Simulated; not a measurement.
# Se4I4As4, a composed functional: a self-consistent calculation at fixed positions

Program: an electronic-structure code (development build), plane waves with its own PAW datasets. The cell is strained, with displaced atoms. It was generated, and needn't be a real material.

## Input

Lengths are in Å, energies in eV and positions fractional. Keys for the starting density, mixing and convergence are left out.

```yaml
crystal:
  lattice:
    - [8.992814, -0.248193, 0.241888]
    - [-0.117624, 4.215641, 0.005298]
    - [-0.404328, 0.030861, 9.779745]
  atoms:
    - { symbol: Se, position: [0.108964, 0.044834, 0.197574] }
    - { symbol: Se, position: [0.393512, 0.547213, 0.31155] }
    - { symbol: Se, position: [0.905603, 0.947688, 0.811594] }
    - { symbol: Se, position: [0.584351, 0.512447, 0.67488] }
    - { symbol: I, position: [0.28093, 0.469336, 0.921234] }
    - { symbol: I, position: [0.239188, 0.999293, 0.579857] }
    - { symbol: I, position: [0.738432, 0.544349, 0.060501] }
    - { symbol: I, position: [0.772472, 0.969592, 0.423218] }
    - { symbol: As, position: [0.350917, 0.096543, 0.156387] }
    - { symbol: As, position: [0.145377, 0.636674, 0.361338] }
    - { symbol: As, position: [0.630322, 0.866268, 0.861641] }
    - { symbol: As, position: [0.848464, 0.364275, 0.641556] }
kpoints:
  mp_grid: { grid: [2, 4, 2], shift: [0.0, 0.0, 0.5] }
magnetization:
  spin_polarized: false
scf:
  occupations: { method: fermi_dirac }
  lower_state_search: "off"
hamiltonian:
  pseudopotentials: { kind: paw }
  xc: { exchange: { pbe: 0.41, rpw86: 0.59 }, correlation: pbe }
basis:
  ecutwfc: 420
```

## Result

- Free energy: -71633.2451 eV per cell, -5969.4371 eV per atom (its zero depends on the PAW datasets)
- Energy extrapolated to zero smearing: -71633.2432 eV per cell
- Valence electrons: 192
- k-points at the start of the run: 8
- Spin: not polarised

Electrons near each atom are the smooth valence density's integral over a sphere (radii in Å: Se 1.40, I 1.40, As 1.40). The spheres may overlap, only waves up to 11 Å⁻¹ are summed, and the values aren't ionic charges.

| Atom | Electrons |
|---|---|
| Se 1 | 15.18 |
| Se 2 | 15.05 |
| Se 3 | 14.91 |
| Se 4 | 14.97 |
| I 5 | 15.03 |
| I 6 | 15.03 |
| I 7 | 15.08 |
| I 8 | 15.05 |
| As 9 | 14.03 |
| As 10 | 13.97 |
| As 11 | 13.90 |
| As 12 | 13.79 |

Long-wave Fourier components of the smooth valence density, as its integral over the cell times exp(-iG·r), in electrons:

| h k l | d, Å | Re | Im |
|---|---|---|---|
| 0 0 1 | 9.787 | -2.31 | 0.33 |
| 1 0 0 | 8.985 | -2.76 | -3.42 |
| 1 0 -1 | 6.666 | 29.1 | 3.48 |
| 1 0 1 | 6.572 | -46.4 | -0.89 |
| 0 0 2 | 4.894 | -17.0 | 2.29 |
| 2 0 0 | 4.492 | -45.1 | 4.79 |
| 1 0 -2 | 4.323 | -1.19 | 6.19 |
| 1 0 2 | 4.272 | -0.60 | 9.31 |
| 0 1 0 | 4.211 | 2.02 | 11.0 |
| 2 0 -1 | 4.105 | 1.30 | -4.52 |
| 2 0 1 | 4.061 | -0.52 | 5.85 |
| 1 -1 0 | 3.897 | 33.2 | 1.85 |
| 0 1 1 | 3.875 | -4.15 | -4.35 |
| 0 1 -1 | 3.861 | -4.70 | 2.82 |

This state isn't known to be the ground state.
